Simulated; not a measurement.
# O2Na5SCo, a composed functional: a self-consistent calculation at fixed positions

Program: an electronic-structure code (development build), plane waves with its own PAW datasets. The cell is a known structure type with other elements put in, at an estimated volume. It was generated, and needn't be a real material.

## Input

Lengths are in Å, energies in eV and positions fractional. Keys for the starting density, mixing and convergence are left out.

```yaml
crystal:
  lattice:
    - [4.562238, 0.0, 0.0]
    - [0.0, 4.562238, 0.0]
    - [0.0, 0.0, 8.106473]
  atoms:
    - { symbol: O, position: [0.0, 0.0, 0.2191] }
    - { symbol: O, position: [0.0, 0.0, 0.7809] }
    - { symbol: Na, position: [0.0, 0.5, 0.2575] }
    - { symbol: Na, position: [0.5, 0.0, 0.2575] }
    - { symbol: Na, position: [0.0, 0.5, 0.7425] }
    - { symbol: Na, position: [0.5, 0.0, 0.7425] }
    - { symbol: S, position: [0.5, 0.5, 0.5] }
    - { symbol: Na, position: [0.0, 0.0, 0.5] }
    - { symbol: Co, position: [0.0, 0.0, 0.0] }
kpoints:
  mp_grid: { grid: [4, 4, 3], shift: [0.5, 0.5, 0.0] }
magnetization:
  spin_polarized: false
scf:
  occupations: { method: fermi_dirac, width: 0.0109 }
  lower_state_search: "off"
hamiltonian:
  pseudopotentials: { kind: paw }
  xc: { exchange: r2scan, correlation: pbe }
basis:
  ecutwfc: 500
```

## Result

- Free energy: -14621.4310 eV per cell, -1624.6034 eV per atom (its zero depends on the PAW datasets)
- Energy extrapolated to zero smearing: -14621.4211 eV per cell
- Valence electrons: 80
- k-points at the start of the run: 6
- Spin: not polarised

Electrons near each atom are the smooth valence density's integral over a sphere (radii in Å: O 0.95, Na 1.40, S 1.32, Co 1.39). The spheres may overlap, only waves up to 11 Å⁻¹ are summed, and the values aren't ionic charges.

| Atom | Electrons |
|---|---|
| O 1 | 5.73 |
| O 2 | 5.73 |
| Na 3 | 8.36 |
| Na 4 | 8.36 |
| Na 5 | 8.36 |
| Na 6 | 8.36 |
| S 7 | 5.30 |
| Na 8 | 8.36 |
| Co 9 | 17.26 |

Long-wave Fourier components of the smooth valence density, as its integral over the cell times exp(-iG·r), in electrons:

| h k l | d, Å | Re | Im |
|---|---|---|---|
| 0 0 1 | 8.107 | 2.93 | 0.00 |
| 0 1 0 | 4.562 | 28.9 | 0.00 |
| 1 0 0 | 4.562 | 28.9 | 0.00 |
| 0 0 2 | 4.053 | -13.5 | 0.00 |
| 0 1 1 | 3.976 | 12.8 | 0.00 |
| 0 1 -1 | 3.976 | 12.8 | 0.00 |
| 1 0 1 | 3.976 | 12.8 | 0.00 |
| 1 0 -1 | 3.976 | 12.8 | 0.00 |
| 1 1 0 | 3.226 | 4.94 | 0.00 |
| 1 -1 0 | 3.226 | 4.94 | 0.00 |
| 0 1 2 | 3.030 | 7.98 | 0.00 |
| 0 1 -2 | 3.030 | 7.98 | 0.00 |
| 1 0 2 | 3.030 | 7.98 | 0.00 |
| 1 0 -2 | 3.030 | 7.98 | 0.00 |

This state isn't known to be the ground state.
